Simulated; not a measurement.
# MoRh, PBE with spin-orbit coupling: a self-consistent calculation at fixed positions

Program: an electronic-structure code (development build), plane waves with its own PAW datasets. The cell is a known structure type with other elements put in, at an estimated volume. It was generated, and needn't be a real material.

## Input

Lengths are in Å, energies in eV and positions fractional. Keys for the starting density, mixing and convergence are left out.

```yaml
crystal:
  lattice:
    - [2.903818, 0.0, 0.0]
    - [0.0, 2.903818, 0.0]
    - [0.0, 0.0, 2.903818]
  atoms:
    - { symbol: Mo, position: [0.5, 0.5, 0.5] }
    - { symbol: Rh, position: [0.0, 0.0, 0.0] }
kpoints:
  mp_grid: { grid: [6, 6, 6], shift: [0.5, 0.5, 0.5] }
magnetization:
  noncollinear: true
  spin_orbit: true
scf:
  occupations: { method: gaussian, width: 0.1187 }
hamiltonian:
  pseudopotentials: { kind: paw_fr }
  xc: pbe
basis:
  ecutwfc: 420
```

## Result

- Free energy: -11359.9335 eV per cell, -5679.9667 eV per atom (its zero depends on the PAW datasets)
- Energy extrapolated to zero smearing: -11359.9219 eV per cell
- Valence electrons: 31
- k-points at the start of the run: 10
- Spin: spinor wavefunctions, with every site's spin moment under 0.01 μB

Electrons near each atom are the smooth valence density's integral over a sphere (radii in Å: Mo 1.40, Rh 1.40). The spheres may overlap, only waves up to 11 Å⁻¹ are summed, and the values aren't ionic charges.

| Atom | Electrons |
|---|---|
| Mo 1 | 13.46 |
| Rh 2 | 17.20 |

Long-wave Fourier components of the smooth valence density, as the integral over the cell of the density times exp(-iG·r), in electrons:

| h k l | d, Å | Re | Im |
|---|---|---|---|
| 0 0 1 | 2.904 | 2.93 | 0.00 |
| 0 1 0 | 2.904 | 2.93 | 0.00 |
| 1 0 0 | 2.904 | 2.93 | 0.00 |
| 0 1 1 | 2.053 | 11.5 | 0.00 |
| 0 1 -1 | 2.053 | 11.5 | 0.00 |
| 1 0 1 | 2.053 | 11.5 | 0.00 |
| 1 0 -1 | 2.053 | 11.5 | 0.00 |
| 1 1 0 | 2.053 | 11.5 | 0.00 |
| 1 -1 0 | 2.053 | 11.5 | 0.00 |
| 1 1 1 | 1.677 | 1.82 | 0.00 |
| 1 1 -1 | 1.677 | 1.82 | 0.00 |
| 1 -1 1 | 1.677 | 1.82 | 0.00 |
| 1 -1 -1 | 1.677 | 1.82 | 0.00 |
| 0 0 2 | 1.452 | 5.42 | 0.00 |

This state isn't known to be the ground state.
